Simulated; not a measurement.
# Cl6C2H2, revPBE0: a self-consistent calculation at fixed positions

Program: an electronic-structure code (development build), plane waves with its own PAW datasets. The cell is a known structure type with other elements put in, then strained and with its atoms displaced. It was generated, and needn't be a real material.

## Input

Lengths are in Å, energies in eV and positions fractional. Keys for the starting density, mixing and convergence are left out.

```yaml
crystal:
  lattice:
    - [3.060187, 5.322812, -0.014567]
    - [-3.046055, 5.314653, -0.018143]
    - [0.00412, -0.021759, 7.060786]
  atoms:
    - { symbol: Cl, position: [0.659755, 0.958094, 0.003061] }
    - { symbol: Cl, position: [0.052882, 0.639309, 0.502218] }
    - { symbol: Cl, position: [0.365779, 0.672565, 0.995773] }
    - { symbol: Cl, position: [0.301482, 0.063285, 0.496555] }
    - { symbol: Cl, position: [0.923953, 0.382452, 0.012373] }
    - { symbol: Cl, position: [0.65326, 0.30082, 0.511438] }
    - { symbol: C, position: [0.669781, 0.659752, 0.08101] }
    - { symbol: C, position: [0.326909, 0.333286, 0.581296] }
    - { symbol: H, position: [0.672489, 0.665548, 0.215541] }
    - { symbol: H, position: [0.330273, 0.333103, 0.737094] }
kpoints:
  mp_grid: { grid: [2, 2, 2], shift: [0, 0, 0] }
magnetization:
  spin_polarized: false
scf:
  occupations: { method: fermi_dirac }
hamiltonian:
  pseudopotentials: { kind: paw }
  xc: revpbe0
basis:
  ecutwfc: 420
```

## Result

The hybrid ran on the mesh above. Its free energy and density were then corrected to a 4×4×3 mesh, by adding the change that a revPBE run showed between the two meshes.

- Free energy: -7030.5103 eV per cell, -703.0510 eV per atom (its zero depends on the PAW datasets)
- Valence electrons: 52
- k-points at the start of the run: 8
- Spin: not polarised

Electrons near each atom are the smooth valence density's integral over a sphere (radii in Å: Cl 1.28, C 1.06, H 0.66). The spheres may overlap, only waves up to 11 Å⁻¹ are summed, and the values aren't ionic charges.

| Atom | Electrons |
|---|---|
| Cl 1 | 6.24 |
| Cl 2 | 6.24 |
| Cl 3 | 6.22 |
| Cl 4 | 6.27 |
| Cl 5 | 6.43 |
| Cl 6 | 6.17 |
| C 7 | 4.25 |
| C 8 | 3.89 |
| H 9 | 1.09 |
| H 10 | 0.86 |

Long-wave Fourier components of the smooth valence density, as its integral over the cell times exp(-iG·r), in electrons:

| h k l | d, Å | Re | Im |
|---|---|---|---|
| 0 0 1 | 7.061 | 0.12 | -0.02 |
| 1 1 0 | 5.319 | -4.97 | -0.27 |
| 1 0 0 | 5.302 | -5.29 | 0.60 |
| 0 1 0 | 5.290 | -5.63 | -0.57 |
| 1 1 -1 | 4.261 | 3.90 | -9.87 |
| 1 0 -1 | 4.244 | -5.61 | 9.95 |
| 0 1 -1 | 4.242 | -4.58 | 9.64 |
| 1 1 1 | 4.236 | -4.26 | -8.54 |
| 1 0 1 | 4.236 | 1.71 | 9.02 |
| 0 1 1 | 4.225 | 2.34 | 9.52 |
| 0 0 2 | 3.530 | 26.0 | -6.07 |
| 2 1 0 | 3.070 | -2.22 | 0.01 |
| 1 2 0 | 3.063 | -4.83 | 0.46 |
| 1 -1 0 | 3.053 | -5.06 | -0.66 |

This state isn't known to be the ground state.
